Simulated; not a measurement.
# Ti2N2Br2, a composed functional: a self-consistent calculation at fixed positions

Program: an electronic-structure code (development build), plane waves with its own PAW datasets. The cell is strained, with displaced atoms. It was generated, and needn't be a real material.

## Input

Lengths are in Å, energies in eV and positions fractional. Keys for the starting density, mixing and convergence are left out.

```yaml
crystal:
  lattice:
    - [3.899511, 0.020669, 0.007577]
    - [0.017627, 3.330611, -0.015234]
    - [0.016076, -0.0379, 8.397775]
  atoms:
    - { symbol: Ti, position: [0.005787, 0.479032, 0.083771] }
    - { symbol: Ti, position: [0.494148, 0.995371, 0.915831] }
    - { symbol: "N", position: [0.002586, 0.99945, 0.943967] }
    - { symbol: "N", position: [0.505079, 0.502949, 0.050823] }
    - { symbol: Br, position: [0.021617, 0.975539, 0.333746] }
    - { symbol: Br, position: [0.502185, 0.484437, 0.668189] }
kpoints:
  mp_grid: { grid: [3, 3, 1], shift: [0, 0, 0] }
magnetization:
  spin_polarized: false
scf:
  occupations: { method: fermi_dirac }
hamiltonian:
  pseudopotentials: { kind: paw }
  xc: { preset: r2scan0, exx: 0.29 }
basis:
  ecutwfc: 500
```

## Result

The hybrid ran on the mesh above. Its free energy and density were then corrected to a 5×5×2 mesh, by adding the change that an r2SCAN run showed between the two meshes.

- Free energy: -11368.4869 eV per cell, -1894.7478 eV per atom (its zero depends on the PAW datasets)
- Valence electrons: 48
- k-points at the start of the run: 5
- Spin: not polarised

Electrons near each atom are the smooth valence density's integral over a sphere (radii in Å: Ti 1.40, N 1.02, Br 1.40). The spheres may overlap, only waves up to 11 Å⁻¹ are summed, and the values aren't ionic charges.

| Atom | Electrons |
|---|---|
| Ti 1 | 11.46 |
| Ti 2 | 11.53 |
| N 3 | 5.10 |
| N 4 | 5.11 |
| Br 5 | 6.10 |
| Br 6 | 6.11 |

Long-wave Fourier components of the smooth valence density, as the integral over the cell of the density times exp(-iG·r), in electrons:

| h k l | d, Å | Re | Im |
|---|---|---|---|
| 0 0 1 | 8.398 | 21.7 | 0.22 |
| 0 0 2 | 4.199 | 10.7 | 0.30 |
| 1 0 0 | 3.899 | -0.05 | -1.07 |
| 1 0 1 | 3.542 | -0.47 | -12.0 |
| 1 0 -1 | 3.531 | 0.35 | 11.5 |
| 0 1 0 | 3.330 | 0.04 | -0.52 |
| 0 1 -1 | 3.106 | -0.13 | -5.00 |
| 0 1 1 | 3.086 | 0.09 | 3.67 |
| 1 0 2 | 2.863 | 0.38 | -3.41 |
| 1 0 -2 | 2.852 | -0.47 | 3.33 |
| 0 0 3 | 2.799 | 8.56 | 0.09 |
| 0 1 -2 | 2.621 | 1.22 | -18.8 |
| 0 1 2 | 2.598 | -1.35 | 17.9 |
| 1 1 0 | 2.546 | -2.33 | -0.99 |

This state isn't known to be the ground state.
